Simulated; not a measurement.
# NaWO3, PBE: a self-consistent calculation at fixed positions

Program: an electronic-structure code (development build), plane waves with its own PAW datasets. The cell is strained, with displaced atoms. It was generated, and needn't be a real material.

## Input

Lengths are in Å, energies in eV and positions fractional. Keys for the starting density, mixing and convergence are left out.

```yaml
crystal:
  lattice:
    - [4.111563, -0.118142, 0.15205]
    - [-0.118142, 3.688625, 0.068199]
    - [0.15205, 0.068199, 3.907884]
  atoms:
    - { symbol: Na, position: [0.03728, 0.975974, 0.924989] }
    - { symbol: W, position: [0.516024, 0.503084, 0.473321] }
    - { symbol: O, position: [0.463982, 0.479055, 0.965918] }
    - { symbol: O, position: [0.031085, 0.490379, 0.494967] }
    - { symbol: O, position: [0.455906, 0.031913, 0.467866] }
kpoints:
  mp_grid: { grid: [5, 5, 5], shift: [0.5, 0.5, 0.0] }
magnetization:
  spin_polarized: false
scf:
  occupations: { method: cold, width: 0.0118 }
  lower_state_search: "off"
hamiltonian:
  pseudopotentials: { kind: paw }
  xc: pbe
basis:
  ecutwfc: 420
```

## Result

- Free energy: -13575.1983 eV per cell, -2715.0397 eV per atom (its zero depends on the PAW datasets)
- Energy extrapolated to zero smearing: -13575.1983 eV per cell
- Valence electrons: 41
- k-points at the start of the run: 63
- Spin: not polarised

Electrons near each atom are the smooth valence density's integral over a sphere (radii in Å: Na 1.40, W 1.40, O 0.95). The spheres may overlap, only waves up to 11 Å⁻¹ are summed, and the values aren't ionic charges.

| Atom | Electrons |
|---|---|
| Na 1 | 8.32 |
| W 2 | 13.46 |
| O 3 | 5.78 |
| O 4 | 5.70 |
| O 5 | 5.95 |

Long-wave Fourier components of the smooth valence density, as the integral over the cell of the density times exp(-iG·r), in electrons:

| h k l | d, Å | Re | Im |
|---|---|---|---|
| 1 0 0 | 4.096 | -7.06 | -4.40 |
| 0 0 1 | 3.897 | -7.55 | 1.73 |
| 0 1 0 | 3.682 | -6.71 | -0.72 |
| 1 0 1 | 2.940 | 8.94 | 2.88 |
| 1 -1 0 | 2.828 | 8.96 | -3.50 |
| 0 1 1 | 2.731 | 7.53 | 3.64 |
| 1 0 -1 | 2.720 | 6.88 | -4.63 |
| 1 1 0 | 2.656 | 8.10 | 0.42 |
| 0 1 -1 | 2.625 | 8.17 | -1.03 |
| 1 -1 1 | 2.315 | 10.5 | 2.66 |
| 1 1 1 | 2.280 | 10.4 | 4.47 |
| 1 -1 -1 | 2.264 | 9.30 | -3.63 |
| 1 1 -1 | 2.119 | 10.2 | -2.22 |
| 2 0 0 | 2.048 | 17.3 | -1.45 |

This state isn't known to be the ground state.
